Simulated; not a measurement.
# BiAgCs2Br6, PBE: a self-consistent calculation at fixed positions

Program: an electronic-structure code (development build), plane waves with its own PAW datasets. The cell is strained, with displaced atoms. It was generated, and needn't be a real material.

## Input

Lengths are in Å, energies in eV and positions fractional. Keys for the starting density, mixing and convergence are left out.

```yaml
crystal:
  lattice:
    - [0.021323, 5.536787, 5.542304]
    - [5.626871, -0.008462, 5.572089]
    - [5.587761, 5.527462, 0.030648]
  atoms:
    - { symbol: Bi, position: [0.000741, 0.019736, 0.999124] }
    - { symbol: Ag, position: [0.481283, 0.479825, 0.522834] }
    - { symbol: Cs, position: [0.223182, 0.250749, 0.273784] }
    - { symbol: Cs, position: [0.742868, 0.745878, 0.755959] }
    - { symbol: Br, position: [0.244841, 0.746445, 0.249336] }
    - { symbol: Br, position: [0.251943, 0.741498, 0.765086] }
    - { symbol: Br, position: [0.757492, 0.256943, 0.742061] }
    - { symbol: Br, position: [0.73779, 0.258747, 0.262853] }
    - { symbol: Br, position: [0.271688, 0.256864, 0.748594] }
    - { symbol: Br, position: [0.747055, 0.741277, 0.249796] }
kpoints:
  mp_grid: { grid: [3, 3, 3], shift: [0.0, 0.5, 0.5] }
magnetization:
  spin_polarized: false
scf:
  occupations: { method: fermi_dirac }
  lower_state_search: "off"
hamiltonian:
  pseudopotentials: { kind: paw }
  xc: pbe
basis:
  ecutwfc: 420
```

## Result

- Free energy: -48038.5577 eV per cell, -4803.8558 eV per atom (its zero depends on the PAW datasets)
- Energy extrapolated to zero smearing: -48038.5576 eV per cell
- Valence electrons: 94
- k-points at the start of the run: 14
- Spin: not polarised

Electrons near each atom are the smooth valence density's integral over a sphere (radii in Å: Bi 1.40, Ag 1.40, Cs 1.40, Br 1.40). The spheres may overlap, only waves up to 11 Å⁻¹ are summed, and the values aren't ionic charges.

| Atom | Electrons |
|---|---|
| Bi 1 | 12.64 |
| Ag 2 | 18.04 |
| Cs 3 | 6.68 |
| Cs 4 | 6.68 |
| Br 5 | 6.11 |
| Br 6 | 6.08 |
| Br 7 | 6.11 |
| Br 8 | 6.11 |
| Br 9 | 6.20 |
| Br 10 | 6.06 |

Long-wave Fourier components of the smooth valence density, as its integral over the cell times exp(-iG·r), in electrons:

| h k l | d, Å | Re | Im |
|---|---|---|---|
| 0 1 0 | 6.447 | -6.35 | -3.63 |
| 1 1 1 | 6.434 | -5.34 | -3.10 |
| 1 0 0 | 6.402 | -4.59 | -1.91 |
| 0 0 1 | 6.388 | -5.40 | 2.54 |
| 0 1 1 | 5.596 | 27.0 | 0.63 |
| 1 1 0 | 5.542 | 26.5 | 1.76 |
| 1 0 1 | 5.536 | 26.9 | -1.99 |
| 1 2 1 | 3.959 | 24.7 | 2.06 |
| 1 -1 0 | 3.942 | 25.1 | 1.07 |
| 1 1 2 | 3.930 | 25.1 | -1.86 |
| 2 1 1 | 3.917 | 24.8 | 3.80 |
| 1 0 -1 | 3.917 | 24.4 | 4.75 |
| 0 1 -1 | 3.916 | 24.4 | 4.65 |
| 0 2 1 | 3.381 | -4.66 | -3.74 |

This state isn't known to be the ground state.
